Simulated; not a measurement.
# GdCuGa3, PBE with spin-orbit coupling: a self-consistent calculation at fixed positions

Program: an electronic-structure code (development build), plane waves with its own PAW datasets. The cell matches entry 4344617 of the Crystallography Open Database, at 0.987 times its volume per atom.

## Input

Lengths are in Å, energies in eV and positions fractional. Keys for the starting density, mixing and convergence are left out.

```yaml
crystal:
  lattice:
    - [-2.05034891, 2.05034891, 5.24294975]
    - [2.05034891, -2.05034891, 5.24294975]
    - [2.05034891, 2.05034891, -5.24294975]
  atoms:
    - { symbol: Gd, position: [0.11609, 0.11609, 0.0], spin: 7, spin_axis: [-0.34222, 0.34222, 0.87509] }
    - { symbol: Cu, position: [0.5141, 0.5141, 0.0], spin: 1, spin_axis: [-0.34222, 0.34222, 0.87509] }
    - { symbol: Ga, position: [0.86627, 0.36627, 0.5] }
    - { symbol: Ga, position: [0.36627, 0.86627, 0.5] }
    - { symbol: Ga, position: [0.7359, 0.7359, 0.0] }
kpoints:
  mp_grid: { grid: [5, 5, 6], shift: [0.0, 0.0, 0.5] }
magnetization:
  noncollinear: true
  spin_orbit: true
scf:
  occupations: { method: fermi_dirac }
hamiltonian:
  pseudopotentials: { kind: paw_fr }
  xc: pbe
basis:
  ecutwfc: 420
```

## Result

- Free energy: -27319.3600 eV per cell, -5463.8720 eV per atom (its zero depends on the PAW datasets)
- Energy extrapolated to zero smearing: -27319.3259 eV per cell
- Valence electrons: 76
- k-points at the start of the run: 150
- Spin: spinor wavefunctions
- Total spin moment of the cell: about (-4.9, 4.9, 0.4) μB

Electrons near each atom are the smooth valence density's integral over a sphere (radii in Å: Gd 1.40, Cu 1.40, Ga 1.40). The spheres may overlap, only waves up to 11 Å⁻¹ are summed, and the values aren't ionic charges. The spin moments are the program's own, under a smooth weight round each atom that overlaps its neighbours', so an atom can show some of a neighbour's spin and they needn't add up to the total.

| Atom | Electrons | Spin moment (x, y, z), μB |
|---|---|---|
| Gd 1 | 15.76 | -4.66, 4.64, 0.37 |
| Cu 2 | 18.77 | -0.01, 0.01, 0.00 |
| Ga 3 | 12.22 | 0.01, -0.01, 0.00 |
| Ga 4 | 12.22 | 0.01, -0.01, 0.00 |
| Ga 5 | 12.46 | 0.01, -0.01, 0.00 |

Long-wave Fourier components of the smooth valence density, as its integral over the cell times exp(-iG·r), in electrons:

| h k l | d, Å | Re | Im |
|---|---|---|---|
| 1 1 -1 | 5.243 | 5.02 | 2.95 |
| 0 1 0 | 3.819 | -7.60 | 3.34 |
| 0 1 -1 | 3.819 | -7.60 | 3.34 |
| 1 0 0 | 3.819 | -7.60 | 3.34 |
| 1 0 -1 | 3.819 | -7.60 | 3.34 |
| 0 0 1 | 2.900 | 15.4 | 0.00 |
| 1 -1 0 | 2.900 | 15.4 | 0.00 |
| 1 2 -2 | 2.660 | -16.4 | -12.1 |
| 1 2 -1 | 2.660 | -16.4 | -12.1 |
| 2 1 -2 | 2.660 | -16.4 | -12.1 |
| 2 1 -1 | 2.660 | -16.4 | -12.1 |
| 2 2 -2 | 2.622 | -4.63 | -7.51 |
| 0 2 -1 | 2.537 | 7.81 | -28.9 |
| 1 1 0 | 2.537 | 7.81 | -28.9 |

This state isn't known to be the ground state.
